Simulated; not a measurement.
# Ca2H2Cl2, PBE: a self-consistent calculation at fixed positions

Program: an electronic-structure code (development build), plane waves with its own PAW datasets. The cell is a known structure type with other elements put in, then strained and with its atoms displaced. It was generated, and needn't be a real material.

## Input

Lengths are in Å, energies in eV and positions fractional. Keys for the starting density, mixing and convergence are left out.

```yaml
crystal:
  lattice:
    - [3.779057, 0.022549, 0.009074]
    - [0.022549, 3.781747, 0.002412]
    - [0.018607, 0.004945, 7.753476]
  atoms:
    - { symbol: Ca, position: [0.026583, 0.519068, 0.12997] }
    - { symbol: Ca, position: [0.521045, 0.98594, 0.865459] }
    - { symbol: H, position: [0.987616, 0.007818, 0.024577] }
    - { symbol: H, position: [0.493666, 0.510828, 0.981791] }
    - { symbol: Cl, position: [0.989896, 0.494853, 0.662873] }
    - { symbol: Cl, position: [0.513966, 0.973621, 0.333189] }
kpoints:
  mp_grid: { grid: [5, 5, 3], shift: [0.0, 0.0, 0.0] }
magnetization:
  spin_polarized: false
scf:
  occupations: { method: fermi_dirac }
  lower_state_search: "off"
hamiltonian:
  pseudopotentials: { kind: paw }
  xc: pbe
basis:
  ecutwfc: 420
```

## Result

- Free energy: -5832.4125 eV per cell, -972.0687 eV per atom (its zero depends on the PAW datasets)
- Energy extrapolated to zero smearing: -5832.4125 eV per cell
- Valence electrons: 36
- k-points at the start of the run: 38
- Spin: not polarised

Electrons near each atom are the smooth valence density's integral over a sphere (radii in Å: Ca 1.40, H 0.66, Cl 1.28). The spheres may overlap, only waves up to 11 Å⁻¹ are summed, and the values aren't ionic charges.

| Atom | Electrons |
|---|---|
| Ca 1 | 8.51 |
| Ca 2 | 8.48 |
| H 3 | 0.73 |
| H 4 | 0.73 |
| Cl 5 | 6.17 |
| Cl 6 | 6.18 |

Long-wave Fourier components of the smooth valence density, as its integral over the cell times exp(-iG·r), in electrons:

| h k l | d, Å | Re | Im |
|---|---|---|---|
| 0 0 1 | 7.753 | 7.33 | 0.04 |
| 0 0 2 | 3.877 | -3.92 | -0.21 |
| 0 1 0 | 3.781 | -0.04 | 2.02 |
| 1 0 0 | 3.779 | -0.03 | 0.51 |
| 1 0 1 | 3.403 | -1.25 | -2.50 |
| 0 1 1 | 3.401 | 0.84 | 2.27 |
| 0 1 -1 | 3.397 | -0.85 | -1.03 |
| 1 0 -1 | 3.390 | 1.27 | 1.61 |
| 1 0 2 | 2.712 | -1.16 | -16.0 |
| 0 1 2 | 2.709 | -0.78 | 14.7 |
| 0 1 -2 | 2.705 | -0.05 | -15.3 |
| 1 0 -2 | 2.700 | 1.96 | 15.5 |
| 1 1 0 | 2.689 | -14.3 | 1.15 |
| 1 -1 0 | 2.657 | -14.1 | 2.14 |

This state isn't known to be the ground state.
